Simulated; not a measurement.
# W2Fe2, PBE: a self-consistent calculation at fixed positions

Program: an electronic-structure code (development build), plane waves with its own PAW datasets. The cell is a known structure type with other elements put in, then strained and with its atoms displaced. It was generated, and needn't be a real material.

## Input

Lengths are in Å, energies in eV and positions fractional. Keys for the starting density, mixing and convergence are left out.

```yaml
crystal:
  lattice:
    - [4.46846, -0.001244, 0.00648]
    - [-0.001505, 5.415117, -0.019109]
    - [0.033872, -0.016618, 4.679126]
  atoms:
    - { symbol: W, position: [0.016456, 0.237825, 0.223391] }
    - { symbol: W, position: [0.961569, 0.844879, 0.740447] }
    - { symbol: Fe, position: [0.532273, 0.733712, 0.310308] }
    - { symbol: Fe, position: [0.465208, 0.287166, 0.756077] }
kpoints:
  mp_grid: { grid: [4, 4, 4], shift: [0.5, 0.5, 0.0] }
magnetization:
  spin_polarized: false
scf:
  occupations: { method: fermi_dirac }
  lower_state_search: "off"
hamiltonian:
  pseudopotentials: { kind: paw }
  xc: pbe
basis:
  ecutwfc: 420
```

## Result

- Free energy: -29716.3320 eV per cell, -7429.0830 eV per atom (its zero depends on the PAW datasets)
- Energy extrapolated to zero smearing: -29716.0925 eV per cell
- Valence electrons: 60
- k-points at the start of the run: 32
- Spin: not polarised

Electrons near each atom are the smooth valence density's integral over a sphere (radii in Å: W 1.40, Fe 1.40). The spheres may overlap, only waves up to 11 Å⁻¹ are summed, and the values aren't ionic charges.

| Atom | Electrons |
|---|---|
| W 1 | 11.67 |
| W 2 | 11.69 |
| Fe 3 | 14.88 |
| Fe 4 | 14.88 |

Long-wave Fourier components of the smooth valence density, as its integral over the cell times exp(-iG·r), in electrons:

| h k l | d, Å | Re | Im |
|---|---|---|---|
| 0 1 0 | 5.415 | 2.46 | -1.60 |
| 0 0 1 | 4.679 | -3.45 | 1.10 |
| 1 0 0 | 4.468 | -6.57 | 1.18 |
| 0 1 -1 | 3.553 | -7.97 | -9.41 |
| 0 1 1 | 3.528 | 8.38 | -4.50 |
| 1 -1 0 | 3.447 | 16.8 | 3.32 |
| 1 1 0 | 3.446 | 1.62 | -0.46 |
| 1 0 1 | 3.246 | 6.86 | -2.14 |
| 1 0 -1 | 3.218 | 2.53 | -0.36 |
| 1 -1 1 | 2.790 | 28.9 | 2.52 |
| 1 1 1 | 2.777 | -33.0 | 6.55 |
| 1 1 -1 | 2.772 | 33.5 | -0.63 |
| 1 -1 -1 | 2.761 | -30.8 | -8.20 |
| 0 2 0 | 2.708 | -28.4 | 7.48 |

This state isn't known to be the ground state.
